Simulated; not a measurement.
# MnSr7F16, r2SCAN +U: a self-consistent calculation at fixed positions

Program: an electronic-structure code (development build), plane waves with its own PAW datasets. The cell is a crystal's, with a point defect. It was generated, and needn't be a real material.

## Input

Lengths are in Å, energies in eV and positions fractional. Keys for the starting density, mixing and convergence are left out.

```yaml
crystal:
  lattice:
    - [0.0, 5.87614099, 5.87614099]
    - [5.87614099, 0.0, 5.87614099]
    - [5.87614099, 5.87614099, 0.0]
  atoms:
    - { symbol: Mn, position: [0.0, 0.0, 0.0], spin: 5.0 }
    - { symbol: Sr, position: [0.0, 0.0, 0.5] }
    - { symbol: Sr, position: [0.0, 0.5, 0.0] }
    - { symbol: Sr, position: [0.0, 0.5, 0.5] }
    - { symbol: Sr, position: [0.5, 0.0, 0.0] }
    - { symbol: Sr, position: [0.5, 0.0, 0.5] }
    - { symbol: Sr, position: [0.5, 0.5, 0.0] }
    - { symbol: Sr, position: [0.5, 0.5, 0.5] }
    - { symbol: F, position: [0.124811058, 0.124811058, 0.124811058] }
    - { symbol: F, position: [0.124811058, 0.124811058, 0.625566826] }
    - { symbol: F, position: [0.124811058, 0.625566826, 0.124811058] }
    - { symbol: F, position: [0.125, 0.625, 0.625] }
    - { symbol: F, position: [0.625566826, 0.124811058, 0.124811058] }
    - { symbol: F, position: [0.625, 0.125, 0.625] }
    - { symbol: F, position: [0.625, 0.625, 0.125] }
    - { symbol: F, position: [0.625, 0.625, 0.625] }
    - { symbol: F, position: [0.375, 0.375, 0.375] }
    - { symbol: F, position: [0.375, 0.375, 0.875] }
    - { symbol: F, position: [0.375, 0.875, 0.375] }
    - { symbol: F, position: [0.374433174, 0.875188942, 0.875188942] }
    - { symbol: F, position: [0.875, 0.375, 0.375] }
    - { symbol: F, position: [0.875188942, 0.374433174, 0.875188942] }
    - { symbol: F, position: [0.875188942, 0.875188942, 0.374433174] }
    - { symbol: F, position: [0.875188942, 0.875188942, 0.875188942] }
kpoints:
  mp_grid: { grid: [3, 3, 3], shift: [0.0, 0.0, 0.0] }
magnetization:
  spin_polarized: true
scf:
  occupations: { method: fermi_dirac, width: 0.022 }
hamiltonian:
  pseudopotentials: { kind: paw }
  xc: r2scan
  hubbard:
    projectors: all-electron-ortho-atomic
    sites: [{ species: Mn, l: d, u_eff: 5.25 }]
basis:
  ecutwfc: 500
```

## Result

- Free energy: -41795.3670 eV per cell, -1741.4736 eV per atom (its zero depends on the PAW datasets)
- Energy extrapolated to zero smearing: -41795.3670 eV per cell
- Valence electrons: 197
- k-points at the start of the run: 4
- Spin: collinear
- Total spin moment of the cell: about 5.0 μB

Electrons near each atom are the smooth valence density's integral over a sphere (radii in Å: Mn 1.40, Sr 1.40, F 0.96). The spheres may overlap, only waves up to 11 Å⁻¹ are summed, and the values aren't ionic charges. The spin moments are the program's own, from other spheres that don't overlap.

| Atom | Electrons | Spin moment, μB |
|---|---|---|
| Mn 1 | 13.26 | 4.66 |
| Sr 2 | 8.01 | 0.00 |
| Sr 3 | 8.01 | 0.00 |
| Sr 4 | 8.01 | 0.00 |
| Sr 5 | 8.01 | 0.00 |
| Sr 6 | 8.01 | 0.00 |
| Sr 7 | 8.01 | 0.00 |
| Sr 8 | 8.01 | 0.00 |
| F 9 | 6.73 | 0.00 |
| F 10 | 6.73 | 0.00 |
| F 11 | 6.73 | 0.00 |
| F 12 | 6.74 | 0.00 |
| F 13 | 6.73 | 0.00 |
| F 14 | 6.74 | 0.00 |
| F 15 | 6.74 | 0.00 |
| F 16 | 6.74 | 0.00 |
| F 17 | 6.74 | 0.00 |
| F 18 | 6.74 | 0.00 |
| F 19 | 6.74 | 0.00 |
| F 20 | 6.73 | 0.00 |
| F 21 | 6.74 | 0.00 |
| F 22 | 6.73 | 0.00 |
| F 23 | 6.73 | 0.00 |
| F 24 | 6.73 | 0.00 |

Eigenvalues of the Hubbard occupation matrices (spin up; spin down):

- Mn 1 3d: 1.00 1.00 1.00 1.00 1.00; 0.01 0.01 0.02 0.02 0.02

Long-wave Fourier components of the smooth valence density, as its integral over the cell times exp(-iG·r), in electrons:

| h k l | d, Å | Re | Im |
|---|---|---|---|
| 0 0 1 | 6.785 | 5.32 | 0.00 |
| 0 1 0 | 6.785 | 5.32 | 0.00 |
| 1 0 0 | 6.785 | 5.32 | 0.00 |
| 1 1 1 | 6.785 | 5.32 | 0.00 |
| 0 1 1 | 5.876 | 5.46 | 0.00 |
| 1 0 1 | 5.876 | 5.46 | 0.00 |
| 1 1 0 | 5.876 | 5.46 | 0.00 |
| 0 1 -1 | 4.155 | 5.43 | 0.00 |
| 1 0 -1 | 4.155 | 5.43 | 0.00 |
| 1 1 2 | 4.155 | 5.43 | 0.00 |
| 1 2 1 | 4.155 | 5.43 | 0.00 |
| 1 -1 0 | 4.155 | 5.43 | 0.00 |
| 2 1 1 | 4.155 | 5.43 | 0.00 |
| 0 1 2 | 3.543 | 5.54 | 0.00 |

This state isn't known to be the ground state.
